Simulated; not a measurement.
# CaF4, r2SCAN: a self-consistent calculation at fixed positions

Program: an electronic-structure code (development build), plane waves with its own PAW datasets. The system is an isolated atom, molecule or cluster in a periodic box.

## Input

Lengths are in Å, energies in eV and positions fractional. Keys for the starting density, mixing and convergence are left out.

```yaml
crystal:
  lattice:
    - [12.365855, 0.0, 0.0]
    - [0.0, 9.532608, 0.0]
    - [0.0, 0.0, 12.019049]
  atoms:
    - { symbol: Ca, position: [0.502742856, 0.498982221, 0.503153518] }
    - { symbol: F, position: [0.534252299, 0.591585622, 0.323923648] }
    - { symbol: F, position: [0.314839049, 0.552139752, 0.480712351] }
    - { symbol: F, position: [0.463063437, 0.408414378, 0.676076352] }
    - { symbol: F, position: [0.685160951, 0.434269372, 0.519548499] }
kpoints:
  mp_grid: { grid: [1, 1, 1], shift: [0.0, 0.0, 0.0] }
magnetization:
  spin_polarized: false
scf:
  occupations: { method: fermi_dirac }
  lower_state_search: "off"
hamiltonian:
  pseudopotentials: { kind: paw }
  xc: r2scan
basis:
  ecutwfc: 500
```

## Result

- Free energy: -5056.3127 eV per cell, -1011.2625 eV per atom (its zero depends on the PAW datasets)
- Energy extrapolated to zero smearing: -5056.0352 eV per cell
- Valence electrons: 38
- k-points at the start of the run: 1
- Spin: not polarised

Electrons near each atom are the smooth valence density's integral over a sphere (radii in Å: Ca 1.40, F 0.96). The spheres may overlap, only waves up to 11 Å⁻¹ are summed, and the values aren't ionic charges.

| Atom | Electrons |
|---|---|
| Ca 1 | 8.29 |
| F 2 | 6.49 |
| F 3 | 6.48 |
| F 4 | 6.51 |
| F 5 | 6.50 |

Long-wave Fourier components of the smooth valence density, as its integral over the cell times exp(-iG·r), in electrons:

| h k l | d, Å | Re | Im |
|---|---|---|---|
| 1 0 0 | 12.366 | -28.2 | 0.04 |
| 0 0 1 | 12.019 | -29.1 | 0.19 |
| 0 1 0 | 9.533 | -33.5 | -0.63 |
| 1 0 1 | 8.619 | 21.1 | -0.25 |
| 1 0 -1 | 8.619 | 18.7 | 0.05 |
| 1 1 0 | 7.550 | 27.6 | 0.41 |
| 1 -1 0 | 7.550 | 21.7 | -0.12 |
| 0 1 1 | 7.469 | 33.6 | 0.46 |
| 0 1 -1 | 7.469 | 18.8 | 0.76 |
| 1 1 1 | 6.393 | -29.2 | -0.21 |
| 1 1 -1 | 6.393 | -14.0 | -0.50 |
| 1 -1 1 | 6.393 | -8.21 | 0.30 |
| 1 -1 -1 | 6.393 | -20.0 | 0.05 |
| 2 0 0 | 6.183 | 10.7 | -0.06 |

This state isn't known to be the ground state.
